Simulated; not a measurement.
# Sn2P2O6H2, a composed functional: a self-consistent calculation at fixed positions

Program: an electronic-structure code (development build), plane waves with its own PAW datasets. The cell is strained, with displaced atoms. It was generated, and needn't be a real material.

## Input

Lengths are in Å, energies in eV and positions fractional. Keys for the starting density, mixing and convergence are left out.

```yaml
crystal:
  lattice:
    - [4.616205, -0.174818, 3.975336]
    - [3.698024, -6.136206, 0.035772]
    - [2.460861, -0.007984, -4.07038]
  atoms:
    - { symbol: Sn, position: [0.754111, 0.281937, 0.824976] }
    - { symbol: Sn, position: [0.01166, 0.746239, 0.601319] }
    - { symbol: P, position: [0.380158, 0.263947, 0.275861] }
    - { symbol: P, position: [0.641008, 0.721848, 0.044088] }
    - { symbol: O, position: [0.596569, 0.159814, 0.201109] }
    - { symbol: O, position: [0.765682, 0.831565, 0.852757] }
    - { symbol: O, position: [0.149501, 0.424351, 0.967014] }
    - { symbol: O, position: [0.564041, 0.566192, 0.911454] }
    - { symbol: O, position: [0.402445, 0.407402, 0.509923] }
    - { symbol: O, position: [0.793828, 0.627964, 0.347771] }
    - { symbol: H, position: [0.279021, 0.141545, 0.393237] }
    - { symbol: H, position: [0.426678, 0.832331, 0.05924] }
kpoints:
  mp_grid: { grid: [4, 3, 4], shift: [0.5, 0.0, 0.5] }
magnetization:
  spin_polarized: false
scf:
  occupations: { method: fermi_dirac }
  lower_state_search: "off"
hamiltonian:
  pseudopotentials: { kind: paw }
  xc: { exchange: slater, correlation: lyp }
basis:
  ecutwfc: 420
```

## Result

- Free energy: -16379.8439 eV per cell, -1364.9870 eV per atom (its zero depends on the PAW datasets)
- Energy extrapolated to zero smearing: -16379.8439 eV per cell
- Valence electrons: 76
- k-points at the start of the run: 24
- Spin: not polarised

Electrons near each atom are the smooth valence density's integral over a sphere (radii in Å: Sn 1.40, P 1.39, O 0.95, H 0.66). The spheres may overlap, only waves up to 11 Å⁻¹ are summed, and the values aren't ionic charges.

| Atom | Electrons |
|---|---|
| Sn 1 | 12.26 |
| Sn 2 | 12.19 |
| P 3 | 8.64 |
| P 4 | 9.39 |
| O 5 | 6.02 |
| O 6 | 5.87 |
| O 7 | 5.78 |
| O 8 | 5.80 |
| O 9 | 5.68 |
| O 10 | 6.02 |
| H 11 | 0.80 |
| H 12 | 0.90 |

Long-wave Fourier components of the smooth valence density, as its integral over the cell times exp(-iG·r), in electrons:

| h k l | d, Å | Re | Im |
|---|---|---|---|
| 0 1 0 | 6.037 | -15.6 | 1.09 |
| 1 1 0 | 5.504 | -1.80 | 17.3 |
| 1 0 0 | 5.250 | -2.69 | 17.8 |
| 0 1 1 | 4.391 | -5.39 | -10.6 |
| 0 0 1 | 4.352 | 4.87 | 10.1 |
| 1 0 -1 | 4.036 | -0.83 | -0.66 |
| 1 2 0 | 3.437 | -0.57 | -9.01 |
| 1 1 1 | 3.428 | -1.29 | -0.05 |
| 1 1 -1 | 3.400 | 0.98 | -22.3 |
| 1 -1 -1 | 3.312 | -1.79 | 17.6 |
| 1 -1 0 | 3.255 | 4.53 | -9.44 |
| 0 2 1 | 3.075 | -9.49 | -4.57 |
| 1 2 1 | 3.038 | 13.4 | -16.5 |
| 0 1 -1 | 3.034 | 2.66 | -3.34 |

This state isn't known to be the ground state.
